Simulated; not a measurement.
# F2, a composed functional: a self-consistent calculation at fixed positions

Program: an electronic-structure code (development build), plane waves with its own PAW datasets. The system is an isolated atom, molecule or cluster in a periodic box.

## Input

Lengths are in Å, energies in eV and positions fractional. Keys for the starting density, mixing and convergence are left out.

```yaml
crystal:
  lattice:
    - [12.436796, 0.0, 0.0]
    - [0.0, 11.179491, 0.0]
    - [0.0, 0.0, 10.884964]
  atoms:
    - { symbol: F, position: [0.718955, 0.54557, 0.944095] }
    - { symbol: F, position: [0.621445, 0.552185, 0.958871] }
kpoints:
  mp_grid: { grid: [1, 1, 1], shift: [0.0, 0.0, 0.0] }
magnetization:
  spin_polarized: false
scf:
  occupations: { method: fermi_dirac }
  lower_state_search: "off"
hamiltonian:
  pseudopotentials: { kind: paw }
  xc: { exchange: r2scan, correlation: pbe }
basis:
  ecutwfc: 500
```

## Result

- Free energy: -1612.9568 eV per cell, -806.4784 eV per atom (its zero depends on the PAW datasets)
- Energy extrapolated to zero smearing: -1612.9568 eV per cell
- Valence electrons: 14
- k-points at the start of the run: 1
- Spin: not polarised

Electrons near each atom are the smooth valence density's integral over a sphere (radii in Å: F 0.96). The spheres may overlap, only waves up to 11 Å⁻¹ are summed, and the values aren't ionic charges.

| Atom | Electrons |
|---|---|
| F 1 | 7.10 |
| F 2 | 7.10 |

Long-wave Fourier components of the smooth valence density, as its integral over the cell times exp(-iG·r), in electrons:

| h k l | d, Å | Re | Im |
|---|---|---|---|
| 1 0 0 | 12.437 | -6.31 | 11.5 |
| 0 1 0 | 11.180 | -13.1 | 4.14 |
| 0 0 1 | 10.885 | 13.0 | 4.10 |
| 1 1 0 | 8.314 | 2.49 | -12.7 |
| 1 -1 0 | 8.314 | 9.22 | -8.81 |
| 1 0 1 | 8.191 | -9.38 | 8.99 |
| 1 0 -1 | 8.191 | -2.46 | 12.4 |
| 0 1 1 | 7.799 | -13.4 | 0.03 |
| 0 1 -1 | 7.799 | -11.0 | 7.69 |
| 1 1 1 | 6.607 | 6.12 | -11.2 |
| 1 1 -1 | 6.607 | -1.37 | -12.4 |
| 1 -1 1 | 6.607 | 11.4 | -5.59 |
| 1 -1 -1 | 6.607 | 5.92 | -10.7 |
| 2 0 0 | 6.218 | -5.75 | -9.01 |

This state isn't known to be the ground state.
